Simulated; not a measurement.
# RuIBi, r2SCAN: a self-consistent calculation at fixed positions

Program: an electronic-structure code (development build), plane waves with its own PAW datasets. The cell is a known structure type with other elements put in, at an estimated volume. It was generated, and needn't be a real material.

## Input

Lengths are in Å, energies in eV and positions fractional. Keys for the starting density, mixing and convergence are left out.

```yaml
crystal:
  lattice:
    - [4.06852552, 0.0, 0.0]
    - [-2.03426276, 3.52344981, 0.0]
    - [0.0, 0.0, 6.39861331]
  atoms:
    - { symbol: Ru, position: [0.6667, 0.3333, 0.4227] }
    - { symbol: I, position: [0.3333, 0.6667, 0.7214] }
    - { symbol: Bi, position: [0.0, 0.0, 0.0] }
kpoints:
  mp_grid: { grid: [5, 5, 3], shift: [0.0, 0.0, 0.0] }
magnetization:
  spin_polarized: false
scf:
  occupations: { method: fermi_dirac }
  lower_state_search: "off"
hamiltonian:
  pseudopotentials: { kind: paw }
  xc: r2scan
basis:
  ecutwfc: 500
```

## Result

- Free energy: -25824.8926 eV per cell, -8608.2975 eV per atom (its zero depends on the PAW datasets)
- Energy extrapolated to zero smearing: -25824.7953 eV per cell
- Valence electrons: 48
- k-points at the start of the run: 24
- Spin: not polarised

Electrons near each atom are the smooth valence density's integral over a sphere (radii in Å: Ru 1.40, I 1.40, Bi 1.40). The spheres may overlap, only waves up to 11 Å⁻¹ are summed, and the values aren't ionic charges.

| Atom | Electrons |
|---|---|
| Ru 1 | 14.60 |
| I 2 | 15.12 |
| Bi 3 | 12.76 |

Long-wave Fourier components of the smooth valence density, as its integral over the cell times exp(-iG·r), in electrons:

| h k l | d, Å | Re | Im |
|---|---|---|---|
| 0 0 1 | 6.399 | -2.53 | 7.88 |
| 0 1 0 | 3.523 | -2.00 | 0.34 |
| 1 0 0 | 3.523 | -2.00 | -0.34 |
| 1 -1 0 | 3.523 | -2.02 | 0.34 |
| 0 0 2 | 3.199 | 4.18 | 4.65 |
| 0 1 1 | 3.086 | 0.61 | 3.24 |
| 0 1 -1 | 3.086 | 26.1 | 8.74 |
| 1 0 1 | 3.086 | 26.1 | -8.74 |
| 1 0 -1 | 3.086 | 0.61 | -3.24 |
| 1 -1 1 | 3.086 | 0.62 | 3.24 |
| 1 -1 -1 | 3.086 | 26.1 | 8.74 |
| 0 1 2 | 2.369 | 15.2 | -11.8 |
| 0 1 -2 | 2.369 | -0.23 | -8.53 |
| 1 0 2 | 2.369 | -0.23 | 8.53 |

This state isn't known to be the ground state.
